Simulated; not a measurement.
# Ni4H4Sn4Ce4, PBE: a self-consistent calculation at fixed positions

Program: an electronic-structure code (development build), plane waves with its own PAW datasets. The cell matches entry 1533267 of the Crystallography Open Database, at 1.006 times its volume per atom.

## Input

Lengths are in Å, energies in eV and positions fractional. Keys for the starting density, mixing and convergence are left out.

```yaml
crystal:
  lattice:
    - [7.253434, 0.0, 0.0]
    - [0.0, 8.46401, 0.0]
    - [0.0, 0.0, 4.407378]
  atoms:
    - { symbol: Ni, position: [0.7868, 0.8999, 0.233] }
    - { symbol: Ni, position: [0.2132, 0.1001, 0.733] }
    - { symbol: Ni, position: [0.7132, 0.3999, 0.733] }
    - { symbol: Ni, position: [0.2868, 0.6001, 0.233] }
    - { symbol: H, position: [0.4325, 0.0757, 0.768] }
    - { symbol: H, position: [0.5675, 0.9243, 0.268] }
    - { symbol: H, position: [0.0675, 0.5757, 0.268] }
    - { symbol: H, position: [0.9325, 0.4243, 0.768] }
    - { symbol: Sn, position: [0.6729, 0.5753, 0.259] }
    - { symbol: Sn, position: [0.3271, 0.4247, 0.759] }
    - { symbol: Sn, position: [0.8271, 0.0753, 0.759] }
    - { symbol: Sn, position: [0.1729, 0.9247, 0.259] }
    - { symbol: Ce, position: [0.01, 0.3063, 0.211] }
    - { symbol: Ce, position: [0.99, 0.6937, 0.711] }
    - { symbol: Ce, position: [0.49, 0.8063, 0.711] }
    - { symbol: Ce, position: [0.51, 0.1937, 0.211] }
kpoints:
  mp_grid: { grid: [3, 2, 4], shift: [0.5, 0.5, 0.5] }
magnetization:
  spin_polarized: false
scf:
  occupations: { method: fermi_dirac }
  lower_state_search: "off"
hamiltonian:
  pseudopotentials: { kind: paw }
  xc: pbe
basis:
  ecutwfc: 420
```

## Result

- Free energy: -73830.2934 eV per cell, -4614.3933 eV per atom (its zero depends on the PAW datasets)
- Energy extrapolated to zero smearing: -73829.8451 eV per cell
- Valence electrons: 180
- k-points at the start of the run: 4
- Spin: not polarised

Electrons near each atom are the smooth valence density's integral over a sphere (radii in Å: Ni 1.38, H 0.66, Sn 1.40, Ce 1.40). The spheres may overlap, only waves up to 11 Å⁻¹ are summed, and the values aren't ionic charges.

| Atom | Electrons |
|---|---|
| Ni 1 | 17.71 |
| Ni 2 | 17.71 |
| Ni 3 | 17.71 |
| Ni 4 | 17.71 |
| H 5 | 0.70 |
| H 6 | 0.70 |
| H 7 | 0.70 |
| H 8 | 0.70 |
| Sn 9 | 12.36 |
| Sn 10 | 12.36 |
| Sn 11 | 12.36 |
| Sn 12 | 12.36 |
| Ce 13 | 9.36 |
| Ce 14 | 9.36 |
| Ce 15 | 9.36 |
| Ce 16 | 9.36 |

Long-wave Fourier components of the smooth valence density, as its integral over the cell times exp(-iG·r), in electrons:

| h k l | d, Å | Re | Im |
|---|---|---|---|
| 1 1 0 | 5.508 | 16.5 | 0.00 |
| 1 -1 0 | 5.508 | 16.5 | 0.00 |
| 0 2 0 | 4.232 | 23.6 | 0.00 |
| 0 1 1 | 3.909 | 31.2 | -3.49 |
| 0 1 -1 | 3.909 | -31.2 | -3.49 |
| 1 2 0 | 3.655 | -27.7 | 0.00 |
| 1 -2 0 | 3.655 | 27.7 | 0.00 |
| 2 0 0 | 3.627 | -48.5 | 0.00 |
| 1 1 1 | 3.441 | 18.2 | 6.49 |
| 1 1 -1 | 3.441 | -18.2 | 6.49 |
| 1 -1 1 | 3.441 | 18.2 | 6.49 |
| 1 -1 -1 | 3.441 | -18.2 | 6.49 |
| 2 1 0 | 3.334 | -3.16 | 0.00 |
| 2 -1 0 | 3.334 | 3.16 | 0.00 |

This state isn't known to be the ground state.
